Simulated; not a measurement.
# Pd2Cl4, HSE06: a self-consistent calculation at fixed positions

Program: an electronic-structure code (development build), plane waves with its own PAW datasets. The cell matches entry 1010447 of the Crystallography Open Database, at 0.971 times its volume per atom.

## Input

Lengths are in Å, energies in eV and positions fractional. Keys for the starting density, mixing and convergence are left out.

```yaml
crystal:
  lattice:
    - [3.772219, 0.0, 0.0]
    - [0.0, 3.30688, 0.0]
    - [0.0, 0.0, 10.890921]
  atoms:
    - { symbol: Pd, position: [0.0, 0.5, 0.0], spin: 1.0 }
    - { symbol: Pd, position: [0.5, 0.0, 0.5], spin: 1.0 }
    - { symbol: Cl, position: [0.173, 0.0, 0.132] }
    - { symbol: Cl, position: [0.327, 0.5, 0.632] }
    - { symbol: Cl, position: [0.673, 0.5, 0.368] }
    - { symbol: Cl, position: [0.827, 0.0, 0.868] }
kpoints:
  mp_grid: { grid: [3, 3, 1], shift: [0, 0, 0] }
magnetization:
  spin_polarized: true
scf:
  occupations: { method: methfessel_paxton, width: 0.03 }
hamiltonian:
  pseudopotentials: { kind: paw }
  xc: hse06
basis:
  ecutwfc: 420
```

## Result

The hybrid ran on the mesh above. Its free energy and density were then corrected to a 5×5×2 mesh, by adding the change that a PBE run showed between the two meshes.

- Free energy: -18274.6572 eV per cell, -3045.7762 eV per atom (its zero depends on the PAW datasets)
- Valence electrons: 64
- k-points at the start of the run: 4
- Spin: collinear, with every site's spin moment under 0.01 μB

Electrons near each atom are the smooth valence density's integral over a sphere (radii in Å: Pd 1.40, Cl 1.28). The spheres may overlap, only waves up to 11 Å⁻¹ are summed, and the values aren't ionic charges.

| Atom | Electrons |
|---|---|
| Pd 1 | 17.47 |
| Pd 2 | 17.47 |
| Cl 3 | 6.31 |
| Cl 4 | 6.31 |
| Cl 5 | 6.31 |
| Cl 6 | 6.31 |

Long-wave Fourier components of the smooth valence density, as its integral over the cell times exp(-iG·r), in electrons:

| h k l | d, Å | Re | Im |
|---|---|---|---|
| 0 0 2 | 5.446 | 29.0 | 0.00 |
| 1 0 1 | 3.564 | 31.2 | 0.00 |
| 1 0 -1 | 3.564 | 31.2 | 0.00 |
| 0 1 1 | 3.164 | -14.0 | 0.00 |
| 0 1 -1 | 3.164 | -14.0 | 0.00 |
| 1 0 2 | 3.101 | -12.5 | 0.00 |
| 1 0 -2 | 3.101 | 12.5 | 0.00 |
| 0 0 4 | 2.723 | 9.66 | 0.00 |
| 1 0 3 | 2.616 | 16.4 | 0.00 |
| 1 0 -3 | 2.616 | 16.4 | 0.00 |
| 1 1 0 | 2.487 | -14.9 | 0.00 |
| 1 -1 0 | 2.487 | -14.9 | 0.00 |
| 0 1 3 | 2.445 | -27.1 | 0.00 |
| 0 1 -3 | 2.445 | -27.1 | 0.00 |

This state isn't known to be the ground state.
